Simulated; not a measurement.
# Cu2SrS2, B3LYP: a self-consistent calculation at fixed positions

Program: an electronic-structure code (development build), plane waves with its own PAW datasets. The cell is a known structure type with other elements put in, at an estimated volume. It was generated, and needn't be a real material.

## Input

Lengths are in Å, energies in eV and positions fractional. Keys for the starting density, mixing and convergence are left out.

```yaml
crystal:
  lattice:
    - [2.028568, 3.513583, 0.0]
    - [-2.028568, 3.513583, 0.0]
    - [0.0, 0.0, 6.716929]
  atoms:
    - { symbol: Cu, position: [0.3333, 0.3334, 0.37649] }
    - { symbol: Cu, position: [0.6667, 0.6666, 0.62351] }
    - { symbol: Sr, position: [0.0, 0.0, 0.0] }
    - { symbol: S, position: [0.3333, 0.3334, 0.7463] }
    - { symbol: S, position: [0.6667, 0.6666, 0.2537] }
kpoints:
  mp_grid: { grid: [3, 3, 2], shift: [0, 0, 0] }
magnetization:
  spin_polarized: false
scf:
  occupations: { method: fermi_dirac }
hamiltonian:
  pseudopotentials: { kind: paw }
  xc: b3lyp
basis:
  ecutwfc: 420
```

## Result

The hybrid ran on the mesh above. Its free energy and density were then corrected to a 5×5×3 mesh, by adding the change that a BLYP run showed between the two meshes.

- Free energy: -18639.4237 eV per cell, -3727.8847 eV per atom (its zero depends on the PAW datasets)
- Valence electrons: 60
- k-points at the start of the run: 8
- Spin: not polarised

Electrons near each atom are the smooth valence density's integral over a sphere (radii in Å: Cu 1.40, Sr 1.40, S 1.32). The spheres may overlap, only waves up to 11 Å⁻¹ are summed, and the values aren't ionic charges.

| Atom | Electrons |
|---|---|
| Cu 1 | 18.36 |
| Cu 2 | 18.36 |
| Sr 3 | 8.09 |
| S 4 | 5.49 |
| S 5 | 5.49 |

Long-wave Fourier components of the smooth valence density, as its integral over the cell times exp(-iG·r), in electrons:

| h k l | d, Å | Re | Im |
|---|---|---|---|
| 0 0 1 | 6.717 | -17.5 | 0.00 |
| 1 0 0 | 3.514 | -13.4 | 0.00 |
| 1 1 0 | 3.514 | -13.4 | 0.00 |
| 0 1 0 | 3.514 | -13.5 | 0.00 |
| 0 0 2 | 3.358 | -0.59 | 0.00 |
| 1 0 1 | 3.113 | 2.38 | 0.00 |
| 1 0 -1 | 3.113 | 28.6 | 0.00 |
| 1 1 1 | 3.113 | 28.6 | 0.00 |
| 1 1 -1 | 3.113 | 2.38 | 0.00 |
| 0 1 1 | 3.113 | 2.40 | 0.00 |
| 0 1 -1 | 3.113 | 28.6 | 0.00 |
| 1 0 2 | 2.428 | 27.6 | 0.00 |
| 1 0 -2 | 2.428 | -17.8 | 0.00 |
| 1 1 2 | 2.428 | -17.8 | 0.00 |

This state isn't known to be the ground state.
